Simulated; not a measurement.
# Rb2Cl6V2, r2SCAN: a self-consistent calculation at fixed positions

Program: an electronic-structure code (development build), plane waves with its own PAW datasets. The cell matches entry 1530068 of the Crystallography Open Database, at 1.008 times its volume per atom.

## Input

Lengths are in Å, energies in eV and positions fractional. Keys for the starting density, mixing and convergence are left out.

```yaml
crystal:
  lattice:
    - [7.069227, 0.0, 0.0]
    - [-3.534613, 6.122135, 0.0]
    - [0.0, 0.0, 6.000471]
  atoms:
    - { symbol: Rb, position: [0.3333, 0.6667, 0.75] }
    - { symbol: Rb, position: [0.6666, 0.3333, 0.25] }
    - { symbol: Cl, position: [0.164, 0.328, 0.25] }
    - { symbol: Cl, position: [0.836, 0.164, 0.75] }
    - { symbol: Cl, position: [0.672, 0.836, 0.25] }
    - { symbol: Cl, position: [0.836, 0.672, 0.75] }
    - { symbol: Cl, position: [0.164, 0.836, 0.25] }
    - { symbol: Cl, position: [0.328, 0.164, 0.75] }
    - { symbol: V, position: [0.0, 0.0, 0.0] }
    - { symbol: V, position: [0.0, 0.0, 0.5] }
kpoints:
  mp_grid: { grid: [3, 3, 3], shift: [0.0, 0.0, 0.5] }
magnetization:
  spin_polarized: false
scf:
  occupations: { method: fermi_dirac }
  lower_state_search: "off"
hamiltonian:
  pseudopotentials: { kind: paw }
  xc: r2scan
basis:
  ecutwfc: 500
```

## Result

- Free energy: -18906.9716 eV per cell, -1890.6972 eV per atom (its zero depends on the PAW datasets)
- Energy extrapolated to zero smearing: -18906.6826 eV per cell
- Valence electrons: 86
- k-points at the start of the run: 8
- Spin: not polarised

Electrons near each atom are the smooth valence density's integral over a sphere (radii in Å: Rb 1.40, Cl 1.28, V 1.40). The spheres may overlap, only waves up to 11 Å⁻¹ are summed, and the values aren't ionic charges.

| Atom | Electrons |
|---|---|
| Rb 1 | 7.44 |
| Rb 2 | 7.44 |
| Cl 3 | 6.26 |
| Cl 4 | 6.26 |
| Cl 5 | 6.26 |
| Cl 6 | 6.26 |
| Cl 7 | 6.26 |
| Cl 8 | 6.26 |
| V 9 | 11.95 |
| V 10 | 11.95 |

Long-wave Fourier components of the smooth valence density, as its integral over the cell times exp(-iG·r), in electrons:

| h k l | d, Å | Re | Im |
|---|---|---|---|
| 0 1 0 | 6.122 | 22.3 | 0.00 |
| 1 0 0 | 6.122 | 22.3 | 0.00 |
| 1 -1 0 | 6.122 | 22.3 | 0.00 |
| 0 1 1 | 4.285 | -1.74 | 0.00 |
| 0 1 -1 | 4.285 | 1.74 | 0.00 |
| 1 0 1 | 4.285 | 1.73 | 0.00 |
| 1 0 -1 | 4.285 | -1.73 | 0.00 |
| 1 -1 1 | 4.285 | -1.73 | 0.00 |
| 1 -1 -1 | 4.285 | 1.73 | 0.00 |
| 1 1 0 | 3.535 | 19.8 | 0.00 |
| 1 -2 0 | 3.535 | 19.8 | 0.00 |
| 2 -1 0 | 3.535 | 19.8 | 0.01 |
| 0 2 0 | 3.061 | 1.82 | 0.00 |
| 2 0 0 | 3.061 | 1.83 | 0.00 |

This state isn't known to be the ground state.
